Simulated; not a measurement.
# Na2Ge2Al2, PBE: a self-consistent calculation at fixed positions

Program: an electronic-structure code (development build), plane waves with its own PAW datasets. The cell is a slab in vacuum. It was generated, and needn't be a real material.

## Input

Lengths are in Å, energies in eV and positions fractional. Keys for the starting density, mixing and convergence are left out.

```yaml
crystal:
  lattice:
    - [4.17626, 0.0, 0.0]
    - [0.141352, 7.336891, 0.0]
    - [0.0, 0.0, 14.413596]
  atoms:
    - { symbol: Na, position: [0.248105, 0.38251, 0.218478] }
    - { symbol: Na, position: [0.729436, 0.609668, 0.070629] }
    - { symbol: Ge, position: [0.257374, 0.783534, 0.21921] }
    - { symbol: Ge, position: [0.748966, 0.232673, 0.07684] }
    - { symbol: Al, position: [0.757303, 0.998144, 0.221096] }
    - { symbol: Al, position: [0.234875, 0.003897, 0.066422] }
kpoints:
  mp_grid: { grid: [4, 3, 1], shift: [0.5, 0.0, 0.0] }
magnetization:
  spin_polarized: false
scf:
  occupations: { method: fermi_dirac }
  lower_state_search: "off"
hamiltonian:
  pseudopotentials: { kind: paw }
  xc: pbe
basis:
  ecutwfc: 420
```

## Result

- Free energy: -12636.3912 eV per cell, -2106.0652 eV per atom (its zero depends on the PAW datasets)
- Energy extrapolated to zero smearing: -12636.3413 eV per cell
- Valence electrons: 52
- k-points at the start of the run: 6
- Spin: not polarised

Electrons near each atom are the smooth valence density's integral over a sphere (radii in Å: Na 1.40, Ge 1.40, Al 1.40). The spheres may overlap, only waves up to 11 Å⁻¹ are summed, and the values aren't ionic charges.

| Atom | Electrons |
|---|---|
| Na 1 | 8.25 |
| Na 2 | 8.25 |
| Ge 3 | 12.82 |
| Ge 4 | 12.83 |
| Al 5 | 1.92 |
| Al 6 | 1.86 |

Long-wave Fourier components of the smooth valence density, as its integral over the cell times exp(-iG·r), in electrons:

| h k l | d, Å | Re | Im |
|---|---|---|---|
| 0 0 1 | 14.414 | 27.6 | -36.2 |
| 0 1 0 | 7.337 | -3.84 | -0.56 |
| 0 0 2 | 7.207 | -7.69 | -27.9 |
| 0 1 1 | 6.538 | 0.50 | -3.03 |
| 0 1 -1 | 6.538 | -6.17 | -7.90 |
| 0 1 2 | 5.141 | -4.20 | -7.02 |
| 0 1 -2 | 5.141 | 3.18 | -13.1 |
| 0 0 3 | 4.804 | -8.12 | -3.20 |
| 1 0 0 | 4.176 | -1.30 | -0.04 |
| 0 1 3 | 4.019 | -11.3 | -1.85 |
| 0 1 -3 | 4.019 | 11.9 | -5.12 |
| 1 0 1 | 4.011 | -10.1 | 12.8 |
| 1 0 -1 | 4.011 | 8.28 | 11.3 |
| 0 2 0 | 3.668 | -16.4 | 2.15 |

This state isn't known to be the ground state.
